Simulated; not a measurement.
# SiInTe3, PBE: a self-consistent calculation at fixed positions

Program: an electronic-structure code (development build), plane waves with its own PAW datasets. The cell is a crystal's, with a point defect. It was generated, and needn't be a real material.

## Input

Lengths are in Å, energies in eV and positions fractional. Keys for the starting density, mixing and convergence are left out.

```yaml
crystal:
  lattice:
    - [3.749442, 6.291209, 0.054875]
    - [-3.416217, 6.098821, -0.0009]
    - [0.056242, 0.031424, 7.373295]
  atoms:
    - { symbol: Si, position: [0.338726, 0.340161, 0.520904] }
    - { symbol: In, position: [0.013808, 0.986285, 0.316955] }
    - { symbol: Te, position: [0.004367, 0.667278, 0.247314] }
    - { symbol: Te, position: [0.3283, 0.994032, 0.246029] }
    - { symbol: Te, position: [0.634026, 0.348741, 0.23001] }
kpoints:
  mp_grid: { grid: [3, 3, 3], shift: [0.0, 0.0, 0.5] }
magnetization:
  spin_polarized: false
scf:
  occupations: { method: fermi_dirac }
  lower_state_search: "off"
hamiltonian:
  pseudopotentials: { kind: paw }
  xc: pbe
basis:
  ecutwfc: 420
```

## Result

- Free energy: -27169.4028 eV per cell, -5433.8806 eV per atom (its zero depends on the PAW datasets)
- Energy extrapolated to zero smearing: -27169.3454 eV per cell
- Valence electrons: 65
- k-points at the start of the run: 14
- Spin: not polarised

Electrons near each atom are the smooth valence density's integral over a sphere (radii in Å: Si 1.40, In 1.40, Te 1.40). The spheres may overlap, only waves up to 11 Å⁻¹ are summed, and the values aren't ionic charges.

| Atom | Electrons |
|---|---|
| Si 1 | 2.55 |
| In 2 | 11.93 |
| Te 3 | 14.21 |
| Te 4 | 14.15 |
| Te 5 | 13.98 |

Long-wave Fourier components of the smooth valence density, as the integral over the cell of the density times exp(-iG·r), in electrons:

| h k l | d, Å | Re | Im |
|---|---|---|---|
| 0 0 1 | 7.372 | -5.39 | -53.5 |
| 1 0 0 | 6.345 | 7.60 | -5.65 |
| 1 1 0 | 6.188 | 10.9 | 3.77 |
| 0 1 0 | 6.057 | 8.32 | -0.10 |
| 1 0 1 | 4.851 | -6.61 | -4.61 |
| 1 0 -1 | 4.768 | -1.18 | 10.7 |
| 1 1 1 | 4.759 | -0.89 | -12.1 |
| 1 1 -1 | 4.721 | -2.68 | 8.42 |
| 0 1 -1 | 4.700 | -5.82 | 8.69 |
| 0 1 1 | 4.660 | -1.30 | -7.99 |
| 0 0 2 | 3.686 | -36.9 | 2.80 |
| 2 1 0 | 3.660 | -9.22 | 25.1 |
| 1 -1 0 | 3.579 | -3.47 | -30.5 |
| 1 2 0 | 3.494 | -5.29 | -27.3 |

This state isn't known to be the ground state.
